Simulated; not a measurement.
# Pu2Zn4, r2SCAN: a self-consistent calculation at fixed positions

Program: an electronic-structure code (development build), plane waves with its own PAW datasets. The cell matches entry 1523419 of the Crystallography Open Database, at 1.028 times its volume per atom.

## Input

Lengths are in Å, energies in eV and positions fractional. Keys for the starting density, mixing and convergence are left out.

```yaml
crystal:
  lattice:
    - [0.0, 3.915381, 3.915381]
    - [3.915381, 0.0, 3.915381]
    - [3.915381, 3.915381, 0.0]
  atoms:
    - { symbol: Pu, position: [0.0, 0.0, 0.0] }
    - { symbol: Pu, position: [0.25, 0.25, 0.25] }
    - { symbol: Zn, position: [0.625, 0.625, 0.625] }
    - { symbol: Zn, position: [0.125, 0.625, 0.625] }
    - { symbol: Zn, position: [0.625, 0.625, 0.125] }
    - { symbol: Zn, position: [0.625, 0.125, 0.625] }
kpoints:
  mp_grid: { grid: [4, 4, 4], shift: [0.0, 0.0, 0.0] }
magnetization:
  spin_polarized: false
scf:
  occupations: { method: fermi_dirac }
  lower_state_search: "off"
hamiltonian:
  pseudopotentials: { kind: paw }
  xc: r2scan
basis:
  ecutwfc: 500
```

## Result

- Free energy: -43454.8338 eV per cell, -7242.4723 eV per atom (its zero depends on the PAW datasets)
- Energy extrapolated to zero smearing: -43454.5925 eV per cell
- Valence electrons: 80
- k-points at the start of the run: 8
- Spin: not polarised

Electrons near each atom are the smooth valence density's integral over a sphere (radii in Å: Pu 1.40, Zn 1.40). The spheres may overlap, only waves up to 11 Å⁻¹ are summed, and the values aren't ionic charges.

| Atom | Electrons |
|---|---|
| Pu 1 | 13.21 |
| Pu 2 | 13.21 |
| Zn 3 | 11.29 |
| Zn 4 | 11.29 |
| Zn 5 | 11.29 |
| Zn 6 | 11.29 |

Long-wave Fourier components of the smooth valence density, as the integral over the cell of the density times exp(-iG·r), in electrons:

| h k l | d, Å | Re | Im |
|---|---|---|---|
| 0 0 1 | 4.521 | -3.28 | 3.28 |
| 0 1 0 | 4.521 | -3.28 | 3.28 |
| 1 0 0 | 4.521 | -3.28 | 3.28 |
| 1 1 1 | 4.521 | -3.28 | -3.28 |
| 0 1 -1 | 2.769 | 13.0 | 0.00 |
| 1 0 -1 | 2.769 | 13.0 | 0.00 |
| 1 1 2 | 2.769 | 13.0 | 0.00 |
| 1 2 1 | 2.769 | 13.0 | 0.00 |
| 1 -1 0 | 2.769 | 13.0 | 0.00 |
| 2 1 1 | 2.769 | 13.0 | 0.00 |
| 0 1 2 | 2.361 | 15.3 | 15.3 |
| 0 2 1 | 2.361 | 15.3 | 15.3 |
| 1 0 2 | 2.361 | 15.3 | 15.3 |
| 1 1 -1 | 2.361 | 15.3 | -15.3 |

A later search on this cell and these settings reached a state 20 meV per atom lower, so the state above isn't the ground state.
